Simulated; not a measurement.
# Na4Cd8, a composed functional: a self-consistent calculation at fixed positions

Program: an electronic-structure code (development build), plane waves with its own PAW datasets. The cell is a known structure type with other elements put in, at an estimated volume, with no exact symmetry. It was generated, and needn't be a real material.

## Input

Lengths are in Å, energies in eV and positions fractional. Keys for the starting density, mixing and convergence are left out.

```yaml
crystal:
  lattice:
    - [5.48662549, -0.03425724, 0.01392826]
    - [-2.77298035, 4.71920375, 0.13806696]
    - [0.02314601, 0.27830763, 9.38362294]
  atoms:
    - { symbol: Na, position: [0.320492, 0.6668, 0.568602] }
    - { symbol: Na, position: [0.692725, 0.330764, 0.064024] }
    - { symbol: Na, position: [0.32149, 0.669777, 0.922583] }
    - { symbol: Na, position: [0.673283, 0.353741, 0.427213] }
    - { symbol: Cd, position: [0.012177, 0.005364, 0.49798] }
    - { symbol: Cd, position: [0.990097, 0.012084, 0.99372] }
    - { symbol: Cd, position: [0.170304, 0.357868, 0.273353] }
    - { symbol: Cd, position: [0.809099, 0.15042, 0.740703] }
    - { symbol: Cd, position: [0.663251, 0.826448, 0.248081] }
    - { symbol: Cd, position: [0.83072, 0.661042, 0.749028] }
    - { symbol: Cd, position: [0.179865, 0.825916, 0.239867] }
    - { symbol: Cd, position: [0.354561, 0.190335, 0.763275] }
kpoints:
  mp_grid: { grid: [4, 4, 2], shift: [0.0, 0.5, 0.0] }
magnetization:
  spin_polarized: false
scf:
  occupations: { method: fermi_dirac }
  lower_state_search: "off"
hamiltonian:
  pseudopotentials: { kind: paw }
  xc: { exchange: { rpw86: 0.13, rpbe: 0.87 }, correlation: pbe }
basis:
  ecutwfc: 420
```

## Result

- Free energy: -72099.5148 eV per cell, -6008.2929 eV per atom (its zero depends on the PAW datasets)
- Energy extrapolated to zero smearing: -72099.4387 eV per cell
- Valence electrons: 196
- k-points at the start of the run: 16
- Spin: not polarised

Electrons near each atom are the smooth valence density's integral over a sphere (radii in Å: Na 1.40, Cd 1.40). The spheres may overlap, only waves up to 11 Å⁻¹ are summed, and the values aren't ionic charges.

| Atom | Electrons |
|---|---|
| Na 1 | 8.37 |
| Na 2 | 8.36 |
| Na 3 | 8.38 |
| Na 4 | 8.38 |
| Cd 5 | 18.91 |
| Cd 6 | 18.89 |
| Cd 7 | 19.02 |
| Cd 8 | 18.98 |
| Cd 9 | 18.98 |
| Cd 10 | 18.99 |
| Cd 11 | 18.97 |
| Cd 12 | 19.00 |

Long-wave Fourier components of the smooth valence density, as its integral over the cell times exp(-iG·r), in electrons:

| h k l | d, Å | Re | Im |
|---|---|---|---|
| 0 0 1 | 9.370 | -1.01 | 1.11 |
| 1 -1 0 | 4.764 | 28.8 | 2.89 |
| 1 0 0 | 4.711 | 30.9 | 1.37 |
| 0 1 0 | 4.695 | 29.4 | 0.46 |
| 0 0 2 | 4.685 | -46.4 | 5.76 |
| 0 1 1 | 4.303 | 22.7 | 3.46 |
| 1 -1 -1 | 4.292 | -21.5 | -3.70 |
| 1 0 1 | 4.270 | -20.9 | 0.01 |
| 1 -1 1 | 4.203 | 17.3 | 1.40 |
| 1 0 -1 | 4.151 | 18.1 | 4.34 |
| 0 1 -1 | 4.100 | -16.4 | -1.63 |
| 0 1 2 | 3.422 | 15.3 | -7.22 |
| 1 -1 -2 | 3.384 | 9.49 | -6.88 |
| 1 0 2 | 3.382 | 18.9 | -1.83 |

This state isn't known to be the ground state.
